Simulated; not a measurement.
# Sb4Ni2, HSE06: a self-consistent calculation at fixed positions

Program: an electronic-structure code (development build), plane waves with its own PAW datasets. The cell is a known structure type with other elements put in, at an estimated volume. It was generated, and needn't be a real material.

## Input

Lengths are in Å, energies in eV and positions fractional. Keys for the starting density, mixing and convergence are left out.

```yaml
crystal:
  lattice:
    - [0.0, 3.564022, 0.0]
    - [5.01614, -1.782011, 0.0]
    - [-0.930504, 1.782011, -7.067976]
  atoms:
    - { symbol: Sb, position: [0.4052, 0.6976, 0.8872] }
    - { symbol: Sb, position: [0.5948, 0.3024, 0.1128] }
    - { symbol: Sb, position: [0.8526, 0.2398, 0.5346] }
    - { symbol: Sb, position: [0.1474, 0.7602, 0.4654] }
    - { symbol: Ni, position: [0.1522, 0.114, 0.8096], spin: 2.0 }
    - { symbol: Ni, position: [0.8478, 0.886, 0.1904], spin: 2.0 }
kpoints:
  mp_grid: { grid: [6, 4, 3], shift: [0, 0, 0] }
magnetization:
  spin_polarized: true
scf:
  occupations: { method: fermi_dirac }
hamiltonian:
  pseudopotentials: { kind: paw }
  xc: hse06
basis:
  ecutwfc: 420
```

## Result

- Free energy: -37629.3430 eV per cell, -6271.5572 eV per atom (its zero depends on the PAW datasets)
- Energy extrapolated to zero smearing: -37629.3015 eV per cell
- Valence electrons: 96
- k-points at the start of the run: 38
- Spin: collinear
- Total spin moment of the cell: about 0.3 μB

Electrons near each atom are the smooth valence density's integral over a sphere (radii in Å: Sb 1.40, Ni 1.38). The spheres may overlap, only waves up to 11 Å⁻¹ are summed, and the values aren't ionic charges. The spin moments are the program's own, from other spheres that don't overlap.

| Atom | Electrons | Spin moment, μB |
|---|---|---|
| Sb 1 | 12.95 | 0.00 |
| Sb 2 | 12.95 | 0.00 |
| Sb 3 | 13.09 | 0.00 |
| Sb 4 | 13.09 | 0.00 |
| Ni 5 | 17.51 | 0.17 |
| Ni 6 | 17.51 | 0.17 |

Long-wave Fourier components of the smooth valence density, as the integral over the cell of the density times exp(-iG·r), in electrons:

| h k l | d, Å | Re | Im |
|---|---|---|---|
| 0 0 1 | 7.068 | 6.66 | 0.00 |
| 0 1 0 | 4.973 | 18.2 | 0.00 |
| 0 1 -1 | 4.343 | -8.41 | 0.00 |
| 0 1 1 | 3.838 | 11.8 | 0.00 |
| 0 0 2 | 3.534 | -0.37 | 0.00 |
| 1 0 0 | 3.297 | 12.2 | 0.00 |
| 1 -1 1 | 3.297 | 12.1 | 0.00 |
| 1 0 1 | 3.233 | 8.34 | 0.00 |
| 1 -1 0 | 3.233 | 8.35 | 0.00 |
| 0 1 -2 | 3.077 | -3.13 | 0.00 |
| 1 0 -1 | 2.792 | -37.9 | 0.00 |
| 1 -1 2 | 2.792 | -37.9 | 0.00 |
| 0 1 2 | 2.718 | -24.6 | 0.00 |
| 1 0 2 | 2.678 | 24.4 | 0.00 |

This state isn't known to be the ground state.
